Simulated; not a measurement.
# Ge8Pt4Ho4, PBE: a self-consistent calculation at fixed positions

Program: an electronic-structure code (development build), plane waves with its own PAW datasets. The cell is disordered. It was generated, and needn't be a real material.

## Input

Lengths are in Å, energies in eV and positions fractional. Keys for the starting density, mixing and convergence are left out.

```yaml
crystal:
  lattice:
    - [6.642672, -0.840475, -1.687185]
    - [-0.695352, 5.986913, 0.379989]
    - [-0.554105, 0.592545, 8.036859]
  atoms:
    - { symbol: Ge, position: [0.203282, 0.822959, 0.223055] }
    - { symbol: Ge, position: [0.901234, 0.605721, 0.869399] }
    - { symbol: Pt, position: [0.270365, 0.577163, 0.032282] }
    - { symbol: Pt, position: [0.611556, 0.708922, 0.44158] }
    - { symbol: Pt, position: [0.767327, 0.66553, 0.130099] }
    - { symbol: Pt, position: [0.958148, 0.059601, 0.027514] }
    - { symbol: Ho, position: [0.072292, 0.918544, 0.628097] }
    - { symbol: Ho, position: [0.516786, 0.752985, 0.77384] }
    - { symbol: Ge, position: [0.524512, 0.087621, 0.349366] }
    - { symbol: Ge, position: [0.610282, 0.11061, 0.996028] }
    - { symbol: Ho, position: [0.900397, 0.415376, 0.464694] }
    - { symbol: Ho, position: [0.517947, 0.278392, 0.642107] }
    - { symbol: Ge, position: [0.329341, 0.18158, 0.063691] }
    - { symbol: Ge, position: [0.240768, 0.439056, 0.332814] }
    - { symbol: Ge, position: [0.20769, 0.348688, 0.77768] }
    - { symbol: Ge, position: [0.819843, 0.01585, 0.285143] }
kpoints:
  mp_grid: { grid: [3, 3, 3], shift: [0.5, 0.5, 0.0] }
magnetization:
  spin_polarized: false
scf:
  occupations: { method: fermi_dirac }
  lower_state_search: "off"
hamiltonian:
  pseudopotentials: { kind: paw }
  xc: pbe
basis:
  ecutwfc: 420
```

## Result

- Free energy: -129720.1902 eV per cell, -8107.5119 eV per atom (its zero depends on the PAW datasets)
- Energy extrapolated to zero smearing: -129718.8918 eV per cell
- Valence electrons: 268
- k-points at the start of the run: 14
- Spin: not polarised

Electrons near each atom are the smooth valence density's integral over a sphere (radii in Å: Ge 1.40, Pt 1.40, Ho 1.40). The spheres may overlap, only waves up to 11 Å⁻¹ are summed, and the values aren't ionic charges.

| Atom | Electrons |
|---|---|
| Ge 1 | 13.33 |
| Ge 2 | 12.95 |
| Pt 3 | 17.22 |
| Pt 4 | 17.15 |
| Pt 5 | 17.05 |
| Pt 6 | 17.22 |
| Ho 7 | 19.05 |
| Ho 8 | 19.13 |
| Ge 9 | 13.43 |
| Ge 10 | 13.28 |
| Ho 11 | 19.15 |
| Ho 12 | 19.17 |
| Ge 13 | 13.59 |
| Ge 14 | 13.08 |
| Ge 15 | 13.27 |
| Ge 16 | 13.49 |

Long-wave Fourier components of the smooth valence density, as its integral over the cell times exp(-iG·r), in electrons:

| h k l | d, Å | Re | Im |
|---|---|---|---|
| 0 0 1 | 7.639 | 8.36 | -10.3 |
| 1 0 0 | 6.394 | -7.27 | 2.13 |
| 0 1 0 | 5.838 | 0.65 | 7.08 |
| 1 0 -1 | 5.820 | -2.51 | -5.19 |
| 1 -1 0 | 4.862 | 13.4 | 4.42 |
| 0 1 1 | 4.805 | 12.7 | -5.09 |
| 1 -1 -1 | 4.756 | -2.99 | -0.31 |
| 0 1 -1 | 4.488 | 5.62 | 17.7 |
| 1 0 1 | 4.317 | 14.0 | -21.3 |
| 1 1 0 | 3.913 | -15.9 | 18.4 |
| 0 0 2 | 3.820 | 6.72 | -5.14 |
| 1 0 -2 | 3.811 | 28.4 | 24.3 |
| 1 1 -1 | 3.688 | -15.0 | 16.8 |
| 1 -1 1 | 3.659 | 17.9 | 20.3 |

This state isn't known to be the ground state.
